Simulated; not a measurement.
# Sb2Co2Mg2, a composed functional: a self-consistent calculation at fixed positions

Program: an electronic-structure code (development build), plane waves with its own PAW datasets. The cell is a known structure type with other elements put in, at an estimated volume. It was generated, and needn't be a real material.

## Input

Lengths are in Å, energies in eV and positions fractional. Keys for the starting density, mixing and convergence are left out.

```yaml
crystal:
  lattice:
    - [4.219543, 0.0, 0.0]
    - [0.0, 4.219543, 0.0]
    - [0.0, 0.0, 6.577275]
  atoms:
    - { symbol: Sb, position: [0.25, 0.25, 0.7292] }
    - { symbol: Sb, position: [0.75, 0.75, 0.2708] }
    - { symbol: Co, position: [0.75, 0.25, 0.0] }
    - { symbol: Co, position: [0.25, 0.75, 0.0] }
    - { symbol: Mg, position: [0.25, 0.25, 0.333] }
    - { symbol: Mg, position: [0.75, 0.75, 0.667] }
kpoints:
  mp_grid: { grid: [4, 4, 3], shift: [0.5, 0.5, 0.5] }
magnetization:
  spin_polarized: false
scf:
  occupations: { method: fermi_dirac }
  lower_state_search: "off"
hamiltonian:
  pseudopotentials: { kind: paw }
  xc:
    exchange: { pbe: { weight: 1.0, kappa: 1.033, mu: 0.2788 } }
    correlation: pbe
basis:
  ecutwfc: 420
```

## Result

- Free energy: -27250.1849 eV per cell, -4541.6975 eV per atom (its zero depends on the PAW datasets)
- Energy extrapolated to zero smearing: -27250.0849 eV per cell
- Valence electrons: 84
- k-points at the start of the run: 6
- Spin: not polarised

Electrons near each atom are the smooth valence density's integral over a sphere (radii in Å: Sb 1.40, Co 1.39, Mg 1.40). The spheres may overlap, only waves up to 11 Å⁻¹ are summed, and the values aren't ionic charges.

| Atom | Electrons |
|---|---|
| Sb 1 | 13.24 |
| Sb 2 | 13.24 |
| Co 3 | 16.40 |
| Co 4 | 16.40 |
| Mg 5 | 8.98 |
| Mg 6 | 8.98 |

Long-wave Fourier components of the smooth valence density, as its integral over the cell times exp(-iG·r), in electrons:

| h k l | d, Å | Re | Im |
|---|---|---|---|
| 0 0 1 | 6.577 | 19.3 | 0.00 |
| 0 1 1 | 3.551 | 6.84 | 0.00 |
| 0 1 -1 | 3.551 | -6.84 | 0.00 |
| 1 0 1 | 3.551 | 6.84 | 0.00 |
| 1 0 -1 | 3.551 | -6.84 | 0.00 |
| 0 0 2 | 3.289 | 0.55 | 0.00 |
| 1 1 0 | 2.984 | -6.67 | 0.00 |
| 1 -1 0 | 2.984 | 6.67 | 0.00 |
| 1 1 1 | 2.717 | 32.8 | 0.00 |
| 1 1 -1 | 2.717 | 32.8 | 0.00 |
| 1 -1 1 | 2.717 | -32.8 | 0.00 |
| 1 -1 -1 | 2.717 | -32.8 | 0.00 |
| 0 1 2 | 2.594 | 7.26 | 0.00 |
| 0 1 -2 | 2.594 | -7.26 | 0.00 |

This state isn't known to be the ground state.
